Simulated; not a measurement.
# Cu4Te6Bi2, BLYP +U: a self-consistent calculation at fixed positions

Program: an electronic-structure code (development build), plane waves with its own PAW datasets. The cell is a crystal's, with a point defect. It was generated, and needn't be a real material.

## Input

Lengths are in Å, energies in eV and positions fractional. Keys for the starting density, mixing and convergence are left out.

```yaml
crystal:
  lattice:
    - [0.028465, 4.075058, 0.082389]
    - [10.394928, -1.966656, -0.382874]
    - [1.169847, -0.139192, -7.449673]
  atoms:
    - { symbol: Cu, position: [0.959779, 0.885547, 0.14827] }
    - { symbol: Te, position: [0.103479, 0.099916, 0.829561] }
    - { symbol: Te, position: [0.48491, 0.825551, 0.362951] }
    - { symbol: Te, position: [0.590797, 0.165697, 0.628196] }
    - { symbol: Te, position: [0.252124, 0.522219, 0.7631] }
    - { symbol: Cu, position: [0.72675, 0.492061, 0.205972] }
    - { symbol: Cu, position: [0.26554, 0.601819, 0.376546] }
    - { symbol: Cu, position: [0.650051, 0.417162, 0.537659] }
    - { symbol: Te, position: [0.917343, 0.854421, 0.782663] }
    - { symbol: Te, position: [0.053549, 0.184935, 0.19316] }
    - { symbol: Bi, position: [0.4046, 0.708262, 0.059001] }
    - { symbol: Bi, position: [0.681803, 0.299888, 0.946322] }
kpoints:
  mp_grid: { grid: [5, 2, 3], shift: [0.5, 0.0, 0.0] }
magnetization:
  spin_polarized: false
scf:
  occupations: { method: cold, width: 0.0128 }
  lower_state_search: "off"
hamiltonian:
  pseudopotentials: { kind: paw }
  xc: blyp
  hubbard:
    projectors: all-electron-ortho-atomic
    sites: [{ species: Cu, l: d, u: 5.08, j: 0.9 }]
basis:
  ecutwfc: 420
```

## Result

- Free energy: -93361.1450 eV per cell, -7780.0954 eV per atom (its zero depends on the PAW datasets)
- Energy extrapolated to zero smearing: -93361.1450 eV per cell
- Valence electrons: 202
- k-points at the start of the run: 16
- Spin: not polarised

Electrons near each atom are the smooth valence density's integral over a sphere (radii in Å: Cu 1.40, Te 1.40, Bi 1.40). The spheres may overlap, only waves up to 11 Å⁻¹ are summed, and the values aren't ionic charges.

| Atom | Electrons |
|---|---|
| Cu 1 | 18.54 |
| Te 2 | 14.44 |
| Te 3 | 14.29 |
| Te 4 | 14.38 |
| Te 5 | 14.09 |
| Cu 6 | 18.29 |
| Cu 7 | 18.66 |
| Cu 8 | 18.35 |
| Te 9 | 14.17 |
| Te 10 | 14.22 |
| Bi 11 | 12.90 |
| Bi 12 | 12.99 |

Eigenvalues of the Hubbard occupation matrices (for one spin):

- Cu 1 3d: 0.97 0.98 0.99 0.99 0.99
- Cu 6 3d: 0.98 0.99 0.99 0.99 0.99
- Cu 7 3d: 0.96 0.99 0.99 0.99 0.99
- Cu 8 3d: 0.98 0.99 0.99 0.99 1.00

Long-wave Fourier components of the smooth valence density, as its integral over the cell times exp(-iG·r), in electrons:

| h k l | d, Å | Re | Im |
|---|---|---|---|
| 0 1 0 | 10.229 | -16.4 | 5.09 |
| 0 0 1 | 7.403 | 6.62 | -13.8 |
| 0 1 1 | 6.617 | 47.6 | 14.0 |
| 0 1 -1 | 5.524 | -5.80 | -9.65 |
| 0 2 0 | 5.114 | 3.94 | 4.65 |
| 0 2 1 | 4.635 | -10.0 | 5.54 |
| 1 0 0 | 4.010 | -1.64 | 9.02 |
| 1 -1 0 | 3.978 | 10.6 | -3.18 |
| 0 2 -1 | 3.881 | -18.4 | 1.63 |
| 0 1 2 | 3.711 | -26.8 | -13.8 |
| 0 0 2 | 3.701 | -26.7 | -7.16 |
| 1 -1 -1 | 3.621 | 14.5 | -1.09 |
| 1 0 -1 | 3.530 | 27.9 | 2.01 |
| 1 1 0 | 3.528 | 55.9 | -1.13 |

This state isn't known to be the ground state.
